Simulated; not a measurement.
# Ga4Ba, a composed functional: a self-consistent calculation at fixed positions

Program: an electronic-structure code (development build), plane waves with its own PAW datasets. The cell matches entry 2311014 of the Crystallography Open Database, at 0.976 times its volume per atom.

## Input

Lengths are in Å, energies in eV and positions fractional. Keys for the starting density, mixing and convergence are left out.

```yaml
crystal:
  lattice:
    - [0.0, 4.522435, 0.0]
    - [4.522435, 0.0, 0.0]
    - [2.261218, 2.261218, -5.360474]
  atoms:
    - { symbol: Ga, position: [0.75, 0.25, 0.5] }
    - { symbol: Ga, position: [0.25, 0.75, 0.5] }
    - { symbol: Ga, position: [0.377, 0.377, 0.246] }
    - { symbol: Ga, position: [0.623, 0.623, 0.754] }
    - { symbol: Ba, position: [0.0, 0.0, 0.0] }
kpoints:
  mp_grid: { grid: [3, 3, 2], shift: [0, 0, 0] }
magnetization:
  spin_polarized: false
scf:
  occupations: { method: fermi_dirac }
hamiltonian:
  pseudopotentials: { kind: paw }
  xc:
    exchange: pbe
    correlation: pbe
    exx: { coeff: 0.449, omega: 0.148 }
basis:
  ecutwfc: 420
```

## Result

The hybrid ran on the mesh above. Its free energy and density were then corrected to a 4×4×4 mesh, by adding the change that a PBE run showed between the two meshes.

- Free energy: -21096.2767 eV per cell, -4219.2553 eV per atom (its zero depends on the PAW datasets)
- Valence electrons: 62
- k-points at the start of the run: 8
- Spin: not polarised

Electrons near each atom are the smooth valence density's integral over a sphere (radii in Å: Ga 1.40, Ba 1.40). The spheres may overlap, only waves up to 11 Å⁻¹ are summed, and the values aren't ionic charges.

| Atom | Electrons |
|---|---|
| Ga 1 | 12.02 |
| Ga 2 | 12.02 |
| Ga 3 | 12.10 |
| Ga 4 | 12.10 |
| Ba 5 | 7.32 |

Long-wave Fourier components of the smooth valence density, as its integral over the cell times exp(-iG·r), in electrons:

| h k l | d, Å | Re | Im |
|---|---|---|---|
| 0 0 1 | 5.361 | -15.3 | 0.00 |
| 0 1 0 | 4.167 | -9.74 | 0.00 |
| 0 1 1 | 4.167 | -9.73 | 0.00 |
| 1 0 0 | 4.167 | -9.74 | 0.00 |
| 1 0 1 | 4.167 | -9.73 | 0.00 |
| 1 -1 0 | 3.198 | 3.69 | 0.00 |
| 1 1 1 | 3.198 | 3.69 | 0.00 |
| 0 1 2 | 2.804 | 14.9 | 0.00 |
| 0 1 -1 | 2.804 | 14.9 | 0.00 |
| 1 0 2 | 2.804 | 14.9 | 0.00 |
| 1 0 -1 | 2.804 | 14.9 | 0.00 |
| 1 1 0 | 2.746 | 20.5 | 0.00 |
| 1 -1 1 | 2.746 | 20.5 | 0.00 |
| 1 1 2 | 2.746 | 20.5 | 0.00 |

This state isn't known to be the ground state.
